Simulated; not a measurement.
# B3LiCa4N6, a composed functional: a self-consistent calculation at fixed positions

Program: an electronic-structure code (development build), plane waves with its own PAW datasets. The cell matches entry 8103446 of the Crystallography Open Database, at 1.019 times its volume per atom.

## Input

Lengths are in Å, energies in eV and positions fractional. Keys for the starting density, mixing and convergence are left out.

```yaml
crystal:
  lattice:
    - [-3.57981, 3.57981, 3.57981]
    - [3.57981, -3.57981, 3.57981]
    - [3.57981, 3.57981, -3.57981]
  atoms:
    - { symbol: B, position: [0.0, 0.5, 0.5] }
    - { symbol: B, position: [0.5, 0.0, 0.5] }
    - { symbol: B, position: [0.5, 0.5, 0.0] }
    - { symbol: Li, position: [0.0, 0.0, 0.0] }
    - { symbol: Ca, position: [0.5, 0.5, 0.5] }
    - { symbol: Ca, position: [0.5, 0.0, 0.0] }
    - { symbol: Ca, position: [0.0, 0.0, 0.5] }
    - { symbol: Ca, position: [0.0, 0.5, 0.0] }
    - { symbol: "N", position: [0.0, 0.313, 0.313] }
    - { symbol: "N", position: [0.313, 0.0, 0.313] }
    - { symbol: "N", position: [0.0, 0.687, 0.687] }
    - { symbol: "N", position: [0.687, 0.0, 0.687] }
    - { symbol: "N", position: [0.313, 0.313, 0.0] }
    - { symbol: "N", position: [0.687, 0.687, 0.0] }
kpoints:
  mp_grid: { grid: [4, 4, 4], shift: [0.5, 0.5, 0.5] }
magnetization:
  spin_polarized: false
scf:
  occupations: { method: fermi_dirac }
  lower_state_search: "off"
hamiltonian:
  pseudopotentials: { kind: paw }
  xc:
    exchange: { pbe: { weight: 1.0, kappa: 0.881, mu: 0.1567 } }
    correlation: pbesol
basis:
  ecutwfc: 420
```

## Result

- Free energy: -10183.8102 eV per cell, -727.4150 eV per atom (its zero depends on the PAW datasets)
- Energy extrapolated to zero smearing: -10183.8102 eV per cell
- Valence electrons: 82
- k-points at the start of the run: 6
- Spin: not polarised

Electrons near each atom are the smooth valence density's integral over a sphere (radii in Å: B 1.15, Li 1.40, Ca 1.40, N 1.02). The spheres may overlap, only waves up to 11 Å⁻¹ are summed, and the values aren't ionic charges.

| Atom | Electrons |
|---|---|
| B 1 | 4.46 |
| B 2 | 4.46 |
| B 3 | 4.46 |
| Li 4 | 3.09 |
| Ca 5 | 8.50 |
| Ca 6 | 8.50 |
| Ca 7 | 8.50 |
| Ca 8 | 8.50 |
| N 9 | 5.09 |
| N 10 | 5.09 |
| N 11 | 5.09 |
| N 12 | 5.09 |
| N 13 | 5.09 |
| N 14 | 5.09 |

Long-wave Fourier components of the smooth valence density, as its integral over the cell times exp(-iG·r), in electrons:

| h k l | d, Å | Re | Im |
|---|---|---|---|
| 0 0 1 | 5.063 | 2.41 | 0.00 |
| 0 1 0 | 5.063 | 2.41 | 0.00 |
| 0 1 -1 | 5.063 | 2.41 | 0.00 |
| 1 0 0 | 5.063 | 2.41 | 0.00 |
| 1 0 -1 | 5.063 | 2.41 | 0.00 |
| 1 -1 0 | 5.063 | 2.41 | 0.00 |
| 1 1 -1 | 3.580 | -8.47 | 0.00 |
| 1 -1 1 | 3.580 | -8.47 | 0.00 |
| 1 -1 -1 | 3.580 | -8.47 | 0.00 |
| 0 1 1 | 2.923 | -9.65 | 0.00 |
| 0 1 -2 | 2.923 | -9.65 | 0.00 |
| 0 2 -1 | 2.923 | -9.65 | 0.00 |
| 1 0 1 | 2.923 | -9.65 | 0.00 |
| 1 0 -2 | 2.923 | -9.65 | 0.00 |

This state isn't known to be the ground state.
